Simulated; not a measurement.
# S8CuFeCr4, r2SCAN: a self-consistent calculation at fixed positions

Program: an electronic-structure code (development build), plane waves with its own PAW datasets. The cell is a slab in vacuum. It was generated, and needn't be a real material.

## Input

Lengths are in Å, energies in eV and positions fractional. Keys for the starting density, mixing and convergence are left out.

```yaml
crystal:
  lattice:
    - [7.131326, 0.0, 0.0]
    - [-3.479972, -6.317535, 0.0]
    - [0.0, 0.0, 21.49597143]
  atoms:
    - { symbol: S, position: [0.610176, 0.7852, 0.39542293] }
    - { symbol: S, position: [0.850636, 0.198206, 0.549141] }
    - { symbol: S, position: [0.180252, 0.349459, 0.39914487] }
    - { symbol: S, position: [0.629584, 0.30721, 0.40353104] }
    - { symbol: S, position: [0.323693, 0.169991, 0.53408308] }
    - { symbol: S, position: [0.180679, 0.826966, 0.4006003] }
    - { symbol: S, position: [0.801447, 0.674346, 0.53568449] }
    - { symbol: S, position: [0.342304, 0.665195, 0.5342567] }
    - { symbol: Cu, position: [0.830368, 0.159627, 0.44084544] }
    - { symbol: Fe, position: [0.154505, 0.84584, 0.51211077] }
    - { symbol: Cr, position: [0.661455, 0.849499, 0.5978052] }
    - { symbol: Cr, position: [0.48004, 0.492715, 0.47945894] }
    - { symbol: Cr, position: [0.138935, 0.332164, 0.60457707] }
    - { symbol: Cr, position: [0.647305, 0.332318, 0.60328316] }
kpoints:
  mp_grid: { grid: [3, 3, 1], shift: [0.0, 0.0, 0.0] }
magnetization:
  spin_polarized: false
scf:
  occupations: { method: fermi_dirac, width: 0.0906 }
  lower_state_search: "off"
hamiltonian:
  pseudopotentials: { kind: paw }
  xc: r2scan
efield:
  axis: 3
  dipole_correction: true
  amplitude: -0.027
basis:
  ecutwfc: 500
```

## Result

- Free energy: -31881.0509 eV per cell, -2277.2179 eV per atom (its zero depends on the PAW datasets)
- Energy extrapolated to zero smearing: -31880.6938 eV per cell
- Valence electrons: 139
- k-points at the start of the run: 5
- Spin: not polarised

Electrons near each atom are the smooth valence density's integral over a sphere (radii in Å: S 1.32, Cu 1.40, Fe 1.40, Cr 1.40). The spheres may overlap, only waves up to 11 Å⁻¹ are summed, and the values aren't ionic charges.

| Atom | Electrons |
|---|---|
| S 1 | 4.93 |
| S 2 | 5.48 |
| S 3 | 5.00 |
| S 4 | 5.00 |
| S 5 | 5.46 |
| S 6 | 4.85 |
| S 7 | 5.41 |
| S 8 | 5.40 |
| Cu 9 | 18.42 |
| Fe 10 | 15.78 |
| Cr 11 | 13.00 |
| Cr 12 | 13.34 |
| Cr 13 | 13.05 |
| Cr 14 | 12.87 |

Long-wave Fourier components of the smooth valence density, as its integral over the cell times exp(-iG·r), in electrons:

| h k l | d, Å | Re | Im |
|---|---|---|---|
| 0 0 1 | 21.496 | -122 | 8.94 |
| 0 0 2 | 10.748 | 80.2 | -13.8 |
| 0 0 3 | 7.165 | -30.2 | 12.5 |
| 0 1 0 | 6.317 | -1.84 | -14.8 |
| 1 0 0 | 6.246 | -5.13 | 10.8 |
| 1 -1 0 | 6.174 | 3.61 | 15.8 |
| 0 1 1 | 6.061 | 2.77 | 7.52 |
| 0 1 -1 | 6.061 | -0.89 | 15.1 |
| 1 0 1 | 5.998 | 2.32 | -10.3 |
| 1 0 -1 | 5.998 | 5.58 | -5.80 |
| 1 -1 1 | 5.934 | -3.45 | -8.55 |
| 1 -1 -1 | 5.934 | -3.14 | -15.9 |
| 0 1 2 | 5.446 | 0.46 | 3.72 |
| 0 1 -2 | 5.446 | 1.75 | -7.95 |

This state isn't known to be the ground state.
